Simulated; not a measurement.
# BaGd2NiO5, r2SCAN: a self-consistent calculation at fixed positions

Program: an electronic-structure code (development build), plane waves with its own PAW datasets. The cell is a slab in vacuum. It was generated, and needn't be a real material.

## Input

Lengths are in Å, energies in eV and positions fractional. Keys for the starting density, mixing and convergence are left out.

```yaml
crystal:
  lattice:
    - [6.7429, 0.0, 0.0]
    - [-1.082947, -6.74071, 0.0]
    - [0.0, 0.0, 18.90334469]
  atoms:
    - { symbol: Ba, position: [0.172795, 0.255365, 0.53378055] }
    - { symbol: Gd, position: [0.740976, 0.516636, 0.51961671] }
    - { symbol: Gd, position: [0.593795, 0.986339, 0.55034413] }
    - { symbol: Ni, position: [0.166084, 0.762393, 0.53570212] }
    - { symbol: O, position: [0.334734, 0.955639, 0.44965588] }
    - { symbol: O, position: [0.453958, 0.63365, 0.52750477] }
    - { symbol: O, position: [0.764245, 0.201897, 0.46560655] }
    - { symbol: O, position: [0.887377, 0.872314, 0.54503799] }
    - { symbol: O, position: [0.049648, 0.580364, 0.45813849] }
kpoints:
  mp_grid: { grid: [3, 3, 1], shift: [0.5, 0.0, 0.0] }
magnetization:
  spin_polarized: false
scf:
  occupations: { method: fermi_dirac }
hamiltonian:
  pseudopotentials: { kind: paw }
  xc: r2scan
efield:
  axis: 3
  dipole_correction: true
basis:
  ecutwfc: 500
```

## Result

- Free energy: -33327.2723 eV per cell, -3703.0303 eV per atom (its zero depends on the PAW datasets)
- Energy extrapolated to zero smearing: -33327.0564 eV per cell
- Valence electrons: 94
- k-points at the start of the run: 5
- Spin: not polarised

Electrons near each atom are the smooth valence density's integral over a sphere (radii in Å: Ba 1.40, Gd 1.40, Ni 1.38, O 0.95). The spheres may overlap, only waves up to 11 Å⁻¹ are summed, and the values aren't ionic charges.

| Atom | Electrons |
|---|---|
| Ba 1 | 7.30 |
| Gd 2 | 15.82 |
| Gd 3 | 15.84 |
| Ni 4 | 17.26 |
| O 5 | 5.34 |
| O 6 | 5.57 |
| O 7 | 5.47 |
| O 8 | 5.57 |
| O 9 | 5.45 |

Long-wave Fourier components of the smooth valence density, as its integral over the cell times exp(-iG·r), in electrons:

| h k l | d, Å | Re | Im |
|---|---|---|---|
| 0 0 1 | 18.903 | -90.1 | 11.3 |
| 0 0 2 | 9.452 | 79.1 | -20.9 |
| 0 1 0 | 6.741 | 3.62 | 19.7 |
| 1 0 0 | 6.657 | 0.22 | 4.11 |
| 0 1 1 | 6.349 | -7.45 | -16.3 |
| 0 1 -1 | 6.349 | 2.09 | -21.7 |
| 0 0 3 | 6.301 | -63.1 | 27.8 |
| 1 0 1 | 6.279 | -1.91 | -5.89 |
| 1 0 -1 | 6.279 | 1.10 | -2.28 |
| 0 1 2 | 5.488 | 9.24 | 12.1 |
| 0 1 -2 | 5.488 | -9.10 | 21.8 |
| 1 0 2 | 5.443 | 3.56 | 7.30 |
| 1 0 -2 | 5.443 | -1.75 | 0.71 |
| 1 -1 0 | 5.164 | -23.3 | -9.20 |

This state isn't known to be the ground state.
